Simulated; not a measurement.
# Pt4Zr4Ge4, a composed functional: a self-consistent calculation at fixed positions

Program: an electronic-structure code (development build), plane waves with its own PAW datasets. The cell is a known structure type with other elements put in, at an estimated volume. It was generated, and needn't be a real material.

## Input

Lengths are in Å, energies in eV and positions fractional. Keys for the starting density, mixing and convergence are left out.

```yaml
crystal:
  lattice:
    - [6.613274, 0.0, 0.0]
    - [0.0, 3.911325, 0.0]
    - [0.0, 0.0, 7.558099]
  atoms:
    - { symbol: Pt, position: [0.14563, 0.25, 0.0638] }
    - { symbol: Pt, position: [0.35437, 0.75, 0.5638] }
    - { symbol: Pt, position: [0.64563, 0.25, 0.4362] }
    - { symbol: Pt, position: [0.85437, 0.75, 0.9362] }
    - { symbol: Zr, position: [0.02422, 0.25, 0.67823] }
    - { symbol: Zr, position: [0.47578, 0.75, 0.17823] }
    - { symbol: Zr, position: [0.52422, 0.25, 0.82177] }
    - { symbol: Zr, position: [0.97578, 0.75, 0.32177] }
    - { symbol: Ge, position: [0.26297, 0.25, 0.37804] }
    - { symbol: Ge, position: [0.23703, 0.75, 0.87804] }
    - { symbol: Ge, position: [0.76297, 0.25, 0.12196] }
    - { symbol: Ge, position: [0.73703, 0.75, 0.62196] }
kpoints:
  mp_grid: { grid: [3, 5, 3], shift: [0.0, 0.5, 0.0] }
magnetization:
  spin_polarized: false
scf:
  occupations: { method: fermi_dirac }
  lower_state_search: "off"
hamiltonian:
  pseudopotentials: { kind: paw }
  xc: { exchange: b88, correlation: vwn5 }
basis:
  ecutwfc: 420
```

## Result

- Free energy: -84967.4935 eV per cell, -7080.6245 eV per atom (its zero depends on the PAW datasets)
- Energy extrapolated to zero smearing: -84967.4487 eV per cell
- Valence electrons: 176
- k-points at the start of the run: 12
- Spin: not polarised

Electrons near each atom are the smooth valence density's integral over a sphere (radii in Å: Pt 1.40, Zr 1.40, Ge 1.40). The spheres may overlap, only waves up to 11 Å⁻¹ are summed, and the values aren't ionic charges.

| Atom | Electrons |
|---|---|
| Pt 1 | 17.36 |
| Pt 2 | 17.36 |
| Pt 3 | 17.36 |
| Pt 4 | 17.36 |
| Zr 5 | 10.13 |
| Zr 6 | 10.13 |
| Zr 7 | 10.13 |
| Zr 8 | 10.13 |
| Ge 9 | 13.65 |
| Ge 10 | 13.65 |
| Ge 11 | 13.65 |
| Ge 12 | 13.65 |

Long-wave Fourier components of the smooth valence density, as its integral over the cell times exp(-iG·r), in electrons:

| h k l | d, Å | Re | Im |
|---|---|---|---|
| 1 0 1 | 4.977 | 20.5 | 0.00 |
| 1 0 -1 | 4.977 | 20.5 | 0.00 |
| 0 0 2 | 3.779 | 19.3 | 0.00 |
| 0 1 1 | 3.474 | -23.4 | 0.00 |
| 0 1 -1 | 3.474 | 23.4 | 0.00 |
| 2 0 0 | 3.307 | -27.4 | 0.00 |
| 1 0 2 | 3.281 | 10.7 | 0.00 |
| 1 0 -2 | 3.281 | -10.7 | 0.00 |
| 1 1 1 | 3.075 | -2.65 | 0.00 |
| 1 1 -1 | 3.075 | -2.65 | 0.00 |
| 1 -1 1 | 3.075 | 2.65 | 0.00 |
| 1 -1 -1 | 3.075 | 2.65 | 0.00 |
| 2 0 1 | 3.029 | -5.77 | 0.00 |
| 2 0 -1 | 3.029 | 5.77 | 0.00 |

This state isn't known to be the ground state.
